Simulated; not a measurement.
# O4Na2Cu2, r2SCAN: a self-consistent calculation at fixed positions

Program: an electronic-structure code (development build), plane waves with its own PAW datasets. The cell matches entry 1527508 of the Crystallography Open Database, at 1.042 times its volume per atom.

## Input

Lengths are in Å, energies in eV and positions fractional. Keys for the starting density, mixing and convergence are left out.

```yaml
crystal:
  lattice:
    - [-1.39346296, 5.31903862, 0.0]
    - [6.9658548, -5.31903862, 0.0]
    - [-1.39459853, -0.03403661, 3.22100673]
  atoms:
    - { symbol: O, position: [0.0175, 0.7875, 0.92] }
    - { symbol: O, position: [0.5175, 0.2875, 0.92] }
    - { symbol: O, position: [0.4825, 0.7125, 0.08] }
    - { symbol: O, position: [0.9825, 0.2125, 0.08] }
    - { symbol: Na, position: [0.0, 0.5, 0.5] }
    - { symbol: Na, position: [0.5, 0.0, 0.5] }
    - { symbol: Cu, position: [0.0, 0.0, 0.0] }
    - { symbol: Cu, position: [0.5, 0.5, 0.0] }
kpoints:
  mp_grid: { grid: [6, 4, 6], shift: [0.0, 0.5, 0.5] }
magnetization:
  spin_polarized: true
scf:
  occupations: { method: gaussian, width: 0.1694 }
hamiltonian:
  pseudopotentials: { kind: paw }
  xc: r2scan
basis:
  ecutwfc: 500
```

## Result

- Free energy: -18512.7291 eV per cell, -2314.0911 eV per atom (its zero depends on the PAW datasets)
- Energy extrapolated to zero smearing: -18512.7291 eV per cell
- Valence electrons: 80
- k-points at the start of the run: 72
- Spin: collinear, with every site's spin moment under 0.01 μB

Electrons near each atom are the smooth valence density's integral over a sphere (radii in Å: O 0.95, Na 1.40, Cu 1.40). The spheres may overlap, only waves up to 11 Å⁻¹ are summed, and the values aren't ionic charges.

| Atom | Electrons |
|---|---|
| O 1 | 5.64 |
| O 2 | 5.64 |
| O 3 | 5.64 |
| O 4 | 5.64 |
| Na 5 | 8.43 |
| Na 6 | 8.43 |
| Cu 7 | 19.46 |
| Cu 8 | 19.46 |

Long-wave Fourier components of the smooth valence density, as the integral over the cell of the density times exp(-iG·r), in electrons:

| h k l | d, Å | Re | Im |
|---|---|---|---|
| 1 -1 0 | 5.319 | 21.1 | 0.00 |
| 0 0 1 | 3.221 | 32.2 | 0.00 |
| 1 -1 -1 | 2.768 | 34.3 | 0.00 |
| 1 -1 1 | 2.742 | 50.1 | 0.00 |
| 2 -2 0 | 2.659 | 23.8 | 0.00 |
| 0 2 -1 | 2.489 | 5.22 | 0.00 |
| 1 -3 0 | 2.488 | 5.22 | 0.00 |
| 1 -3 1 | 2.485 | 24.7 | 0.00 |
| 0 2 0 | 2.484 | 24.7 | 0.00 |
| 1 1 -1 | 2.078 | 44.1 | 0.00 |
| 2 -4 0 | 2.078 | 44.1 | 0.00 |
| 2 -4 1 | 2.070 | 16.7 | 0.00 |
| 1 1 0 | 2.070 | 16.7 | 0.00 |
| 2 -2 -1 | 2.062 | 0.29 | 0.00 |

This state isn't known to be the ground state.
